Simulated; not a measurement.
# Lu4In4Rh4, r2SCAN: a self-consistent calculation at fixed positions

Program: an electronic-structure code (development build), plane waves with its own PAW datasets. The cell is strained, with displaced atoms. It was generated, and needn't be a real material.

## Input

Lengths are in Å, energies in eV and positions fractional. Keys for the starting density, mixing and convergence are left out.

```yaml
crystal:
  lattice:
    - [7.194293, 0.003706, -0.001754]
    - [0.002218, 4.265673, 0.00841]
    - [-0.002156, 0.017268, 8.61287]
  atoms:
    - { symbol: Lu, position: [0.04424, 0.185405, 0.85259] }
    - { symbol: Lu, position: [0.434909, 0.77592, 0.338794] }
    - { symbol: Lu, position: [0.557411, 0.23119, 0.690921] }
    - { symbol: Lu, position: [0.950716, 0.743267, 0.136794] }
    - { symbol: In, position: [0.165204, 0.247013, 0.430299] }
    - { symbol: In, position: [0.358394, 0.82305, 0.951085] }
    - { symbol: In, position: [0.678846, 0.235172, 0.05] }
    - { symbol: In, position: [0.861729, 0.768994, 0.532426] }
    - { symbol: Rh, position: [0.723378, 0.274181, 0.385252] }
    - { symbol: Rh, position: [0.780515, 0.655998, 0.876686] }
    - { symbol: Rh, position: [0.239501, 0.232749, 0.115896] }
    - { symbol: Rh, position: [0.268428, 0.756309, 0.616919] }
kpoints:
  mp_grid: { grid: [3, 4, 2], shift: [0.5, 0.5, 0.0] }
magnetization:
  spin_polarized: false
scf:
  occupations: { method: fermi_dirac, width: 0.0264 }
  lower_state_search: "off"
hamiltonian:
  pseudopotentials: { kind: paw }
  xc: r2scan
basis:
  ecutwfc: 500
```

## Result

- Free energy: -107089.7707 eV per cell, -8924.1476 eV per atom (its zero depends on the PAW datasets)
- Energy extrapolated to zero smearing: -107089.7658 eV per cell
- Valence electrons: 220
- k-points at the start of the run: 12
- Spin: not polarised

Electrons near each atom are the smooth valence density's integral over a sphere (radii in Å: Lu 1.40, In 1.40, Rh 1.40). The spheres may overlap, only waves up to 11 Å⁻¹ are summed, and the values aren't ionic charges.

| Atom | Electrons |
|---|---|
| Lu 1 | 22.94 |
| Lu 2 | 22.86 |
| Lu 3 | 22.77 |
| Lu 4 | 22.93 |
| In 5 | 11.58 |
| In 6 | 11.68 |
| In 7 | 11.70 |
| In 8 | 11.52 |
| Rh 9 | 16.25 |
| Rh 10 | 16.49 |
| Rh 11 | 16.43 |
| Rh 12 | 16.27 |

Long-wave Fourier components of the smooth valence density, as the integral over the cell of the density times exp(-iG·r), in electrons:

| h k l | d, Å | Re | Im |
|---|---|---|---|
| 0 0 1 | 8.613 | 8.22 | 0.91 |
| 1 0 0 | 7.194 | 2.10 | -0.39 |
| 1 0 -1 | 5.523 | 32.7 | 4.20 |
| 1 0 1 | 5.520 | 22.2 | 2.73 |
| 0 0 2 | 4.306 | 3.59 | 7.49 |
| 0 1 0 | 4.266 | 11.8 | -1.61 |
| 0 1 1 | 3.829 | 21.3 | -1.57 |
| 0 1 -1 | 3.817 | -17.3 | -7.57 |
| 1 0 -2 | 3.696 | 23.1 | 3.19 |
| 1 0 2 | 3.694 | 3.42 | -2.56 |
| 1 1 0 | 3.671 | 3.82 | -11.5 |
| 1 -1 0 | 3.667 | -6.88 | -18.5 |
| 2 0 0 | 3.597 | -1.90 | 6.83 |
| 1 1 1 | 3.381 | -18.9 | 2.26 |

This state isn't known to be the ground state.
